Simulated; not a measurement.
# Mg3N3Sm3, r2SCAN: a self-consistent calculation at fixed positions

Program: an electronic-structure code (development build), plane waves with its own PAW datasets. The cell is a known structure type with other elements put in, then strained and with its atoms displaced. It was generated, and needn't be a real material.

## Input

Lengths are in Å, energies in eV and positions fractional. Keys for the starting density, mixing and convergence are left out.

```yaml
crystal:
  lattice:
    - [3.523102, 6.063054, 0.017501]
    - [-3.509924, 6.055446, 0.003483]
    - [0.008505, 0.00735, 4.258075]
  atoms:
    - { symbol: Mg, position: [0.25623, 0.778115, 0.485925] }
    - { symbol: Mg, position: [0.759566, 0.014858, 0.510732] }
    - { symbol: Mg, position: [0.996128, 0.252646, 0.505292] }
    - { symbol: "N", position: [0.00037, 0.994347, 0.006125] }
    - { symbol: "N", position: [0.283396, 0.37451, 0.532491] }
    - { symbol: "N", position: [0.649354, 0.663054, 0.558976] }
    - { symbol: Sm, position: [0.578514, 0.440669, 0.000611] }
    - { symbol: Sm, position: [0.431917, 0.985334, 0.990046] }
    - { symbol: Sm, position: [0.002652, 0.579363, 0.010293] }
kpoints:
  mp_grid: { grid: [3, 3, 4], shift: [0.0, 0.0, 0.0] }
magnetization:
  spin_polarized: false
scf:
  occupations: { method: fermi_dirac, width: 0.02 }
  lower_state_search: standard
hamiltonian:
  pseudopotentials: { kind: paw }
  xc: r2scan
basis:
  ecutwfc: 500
```

## Result

- Free energy: -31691.8392 eV per cell, -3521.3155 eV per atom (its zero depends on the PAW datasets)
- Energy extrapolated to zero smearing: -31691.8320 eV per cell
- Valence electrons: 93
- k-points at the start of the run: 19
- Spin: not polarised

Electrons near each atom are the smooth valence density's integral over a sphere (radii in Å: Mg 1.40, N 1.02, Sm 1.40). The spheres may overlap, only waves up to 11 Å⁻¹ are summed, and the values aren't ionic charges.

| Atom | Electrons |
|---|---|
| Mg 1 | 8.93 |
| Mg 2 | 8.89 |
| Mg 3 | 8.91 |
| N 4 | 4.43 |
| N 5 | 4.48 |
| N 6 | 4.53 |
| Sm 7 | 13.72 |
| Sm 8 | 13.73 |
| Sm 9 | 13.69 |

Long-wave Fourier components of the smooth valence density, as its integral over the cell times exp(-iG·r), in electrons:

| h k l | d, Å | Re | Im |
|---|---|---|---|
| 1 0 0 | 6.088 | -0.53 | -0.05 |
| 0 1 0 | 6.077 | -1.59 | 2.58 |
| 1 1 0 | 6.059 | 0.56 | -3.94 |
| 0 0 1 | 4.258 | 5.72 | 2.34 |
| 1 -1 0 | 3.517 | -8.90 | 0.84 |
| 2 1 0 | 3.506 | -8.75 | 8.13 |
| 1 2 0 | 3.499 | -3.73 | -2.30 |
| 1 0 1 | 3.498 | -10.1 | -0.97 |
| 0 1 -1 | 3.490 | -8.93 | 2.54 |
| 1 1 1 | 3.490 | -7.71 | -0.96 |
| 0 1 1 | 3.484 | -7.79 | 2.85 |
| 1 0 -1 | 3.481 | -7.41 | 3.07 |
| 1 1 -1 | 3.478 | -9.42 | 2.48 |
| 2 0 0 | 3.044 | 11.6 | -1.23 |

This state isn't known to be the ground state.
